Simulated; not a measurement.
# H8Y8C4Tb, a composed functional: a self-consistent calculation at fixed positions

Program: an electronic-structure code (development build), plane waves with its own PAW datasets. The cell is a crystal's, with a point defect. It was generated, and needn't be a real material.

## Input

Lengths are in Å, energies in eV and positions fractional. Keys for the starting density, mixing and convergence are left out.

```yaml
crystal:
  lattice:
    - [5.659197, 3.28788, -0.012626]
    - [-3.74899, 6.534523, 0.014786]
    - [1.87593, 3.282095, 6.113595]
  atoms:
    - { symbol: H, position: [0.374841, 0.841901, 0.601861] }
    - { symbol: H, position: [0.367821, 0.344947, 0.605789] }
    - { symbol: H, position: [0.868364, 0.097894, 0.604636] }
    - { symbol: H, position: [0.870524, 0.605343, 0.609951] }
    - { symbol: H, position: [0.145543, 0.393349, 0.396231] }
    - { symbol: H, position: [0.124268, 0.902919, 0.404837] }
    - { symbol: H, position: [0.632035, 0.648288, 0.387563] }
    - { symbol: H, position: [0.631674, 0.152485, 0.383102] }
    - { symbol: "Y", position: [0.057313, 0.191116, 0.229201] }
    - { symbol: "Y", position: [0.045132, 0.678723, 0.232967] }
    - { symbol: "Y", position: [0.557482, 0.946123, 0.219136] }
    - { symbol: "Y", position: [0.543652, 0.453705, 0.229716] }
    - { symbol: "Y", position: [0.443877, 0.56613, 0.770677] }
    - { symbol: "Y", position: [0.44192, 0.05392, 0.77701] }
    - { symbol: "Y", position: [0.948226, 0.314331, 0.779814] }
    - { symbol: "Y", position: [0.943179, 0.80069, 0.781199] }
    - { symbol: C, position: [0.002629, 0.99935, 0.007169] }
    - { symbol: C, position: [0.999109, 0.509054, 0.001542] }
    - { symbol: C, position: [0.490176, 0.744435, 0.01748] }
    - { symbol: C, position: [0.509612, 0.245129, 0.996889] }
    - { symbol: Tb, position: [0.246427, 0.130963, 0.505738] }
kpoints:
  mp_grid: { grid: [3, 3, 3], shift: [0.5, 0.0, 0.5] }
magnetization:
  spin_polarized: false
scf:
  occupations: { method: fermi_dirac }
  lower_state_search: "off"
hamiltonian:
  pseudopotentials: { kind: paw }
  xc:
    exchange: { pbe: { weight: 1.0, kappa: 0.89, mu: 0.1385 } }
    correlation: { pbe: { weight: 1.0, beta: 0.0432 } }
basis:
  ecutwfc: 420
```

## Result

- Free energy: -41432.6217 eV per cell, -1972.9820 eV per atom (its zero depends on the PAW datasets)
- Energy extrapolated to zero smearing: -41432.2145 eV per cell
- Valence electrons: 131
- k-points at the start of the run: 14
- Spin: not polarised

Electrons near each atom are the smooth valence density's integral over a sphere (radii in Å: H 0.66, Y 1.40, C 1.06, Tb 1.40). The spheres may overlap, only waves up to 11 Å⁻¹ are summed, and the values aren't ionic charges.

| Atom | Electrons |
|---|---|
| H 1 | 0.66 |
| H 2 | 0.66 |
| H 3 | 0.65 |
| H 4 | 0.65 |
| H 5 | 0.68 |
| H 6 | 0.65 |
| H 7 | 0.65 |
| H 8 | 0.65 |
| Y 9 | 8.98 |
| Y 10 | 8.88 |
| Y 11 | 8.99 |
| Y 12 | 9.01 |
| Y 13 | 8.85 |
| Y 14 | 8.98 |
| Y 15 | 8.98 |
| Y 16 | 8.98 |
| C 17 | 3.53 |
| C 18 | 3.57 |
| C 19 | 3.57 |
| C 20 | 3.53 |
| Tb 21 | 17.49 |

Long-wave Fourier components of the smooth valence density, as its integral over the cell times exp(-iG·r), in electrons:

| h k l | d, Å | Re | Im |
|---|---|---|---|
| 0 1 0 | 7.192 | 10.4 | -11.2 |
| 0 0 1 | 6.116 | 3.52 | -0.15 |
| 1 0 0 | 5.780 | 0.41 | -16.7 |
| 1 0 1 | 5.761 | 0.49 | 17.0 |
| 0 1 1 | 5.545 | -10.2 | 12.7 |
| 1 1 1 | 4.855 | 11.1 | 10.3 |
| 1 -1 0 | 4.836 | 11.3 | -9.47 |
| 1 1 0 | 4.235 | -12.0 | -10.4 |
| 1 -1 1 | 4.207 | -10.5 | 8.60 |
| 0 1 -1 | 4.096 | -9.19 | 10.1 |
| 0 2 1 | 3.604 | 0.29 | 11.2 |
| 0 2 0 | 3.596 | 0.10 | -16.1 |
| 1 -1 -1 | 3.482 | -11.9 | 9.48 |
| 1 1 2 | 3.481 | -9.15 | -7.81 |

This state isn't known to be the ground state.
